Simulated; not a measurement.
# ReF6Na2, PBE: a self-consistent calculation at fixed positions

Program: an electronic-structure code (development build), plane waves with its own PAW datasets. The cell is a known structure type with other elements put in, at an estimated volume. It was generated, and needn't be a real material.

## Input

Lengths are in Å, energies in eV and positions fractional. Keys for the starting density, mixing and convergence are left out.

```yaml
crystal:
  lattice:
    - [2.719774, 4.710784, 0.0]
    - [-2.719774, 4.710784, 0.0]
    - [0.0, 0.0, 4.238633]
  atoms:
    - { symbol: Re, position: [0.0, 0.0, 0.0] }
    - { symbol: F, position: [0.3254, 0.8373, 0.2299] }
    - { symbol: F, position: [0.8373, 0.3254, 0.2299] }
    - { symbol: F, position: [0.8373, 0.8373, 0.2299] }
    - { symbol: F, position: [0.1627, 0.1627, 0.7701] }
    - { symbol: F, position: [0.1627, 0.6746, 0.7701] }
    - { symbol: F, position: [0.6746, 0.1627, 0.7701] }
    - { symbol: Na, position: [0.3333, 0.3334, 0.2955] }
    - { symbol: Na, position: [0.6667, 0.6666, 0.7045] }
kpoints:
  mp_grid: { grid: [4, 4, 4], shift: [0.0, 0.0, 0.5] }
magnetization:
  spin_polarized: false
scf:
  occupations: { method: fermi_dirac }
  lower_state_search: "off"
hamiltonian:
  pseudopotentials: { kind: paw }
  xc: pbe
total_charge: 2
basis:
  ecutwfc: 420
```

## Result

- Free energy: -18707.6650 eV per cell, -2078.6294 eV per atom (its zero depends on the PAW datasets)
- Energy extrapolated to zero smearing: -18707.5481 eV per cell
- Valence electrons: 73
- k-points at the start of the run: 20
- Spin: not polarised

Electrons near each atom are the smooth valence density's integral over a sphere (radii in Å: Re 1.40, F 0.96, Na 1.40). The spheres may overlap, only waves up to 11 Å⁻¹ are summed, and the values aren't ionic charges.

| Atom | Electrons |
|---|---|
| Re 1 | 15.33 |
| F 2 | 6.73 |
| F 3 | 6.73 |
| F 4 | 6.73 |
| F 5 | 6.73 |
| F 6 | 6.73 |
| F 7 | 6.73 |
| Na 8 | 8.10 |
| Na 9 | 8.10 |

Long-wave Fourier components of the smooth valence density, as its integral over the cell times exp(-iG·r), in electrons:

| h k l | d, Å | Re | Im |
|---|---|---|---|
| 0 1 0 | 4.711 | 10.7 | 0.00 |
| 1 0 0 | 4.711 | 10.7 | 0.00 |
| 1 1 0 | 4.711 | 10.7 | 0.00 |
| 0 0 1 | 4.239 | 10.8 | 0.00 |
| 0 1 1 | 3.151 | 8.68 | 0.00 |
| 0 1 -1 | 3.151 | 13.3 | 0.00 |
| 1 0 1 | 3.151 | 8.68 | 0.00 |
| 1 0 -1 | 3.151 | 13.3 | 0.00 |
| 1 1 1 | 3.151 | 13.3 | 0.00 |
| 1 1 -1 | 3.151 | 8.68 | 0.00 |
| 1 -1 0 | 2.720 | 9.71 | 0.00 |
| 1 2 0 | 2.720 | 9.71 | 0.00 |
| 2 1 0 | 2.720 | 9.71 | 0.00 |
| 0 2 0 | 2.355 | -13.8 | 0.00 |

This state isn't known to be the ground state.
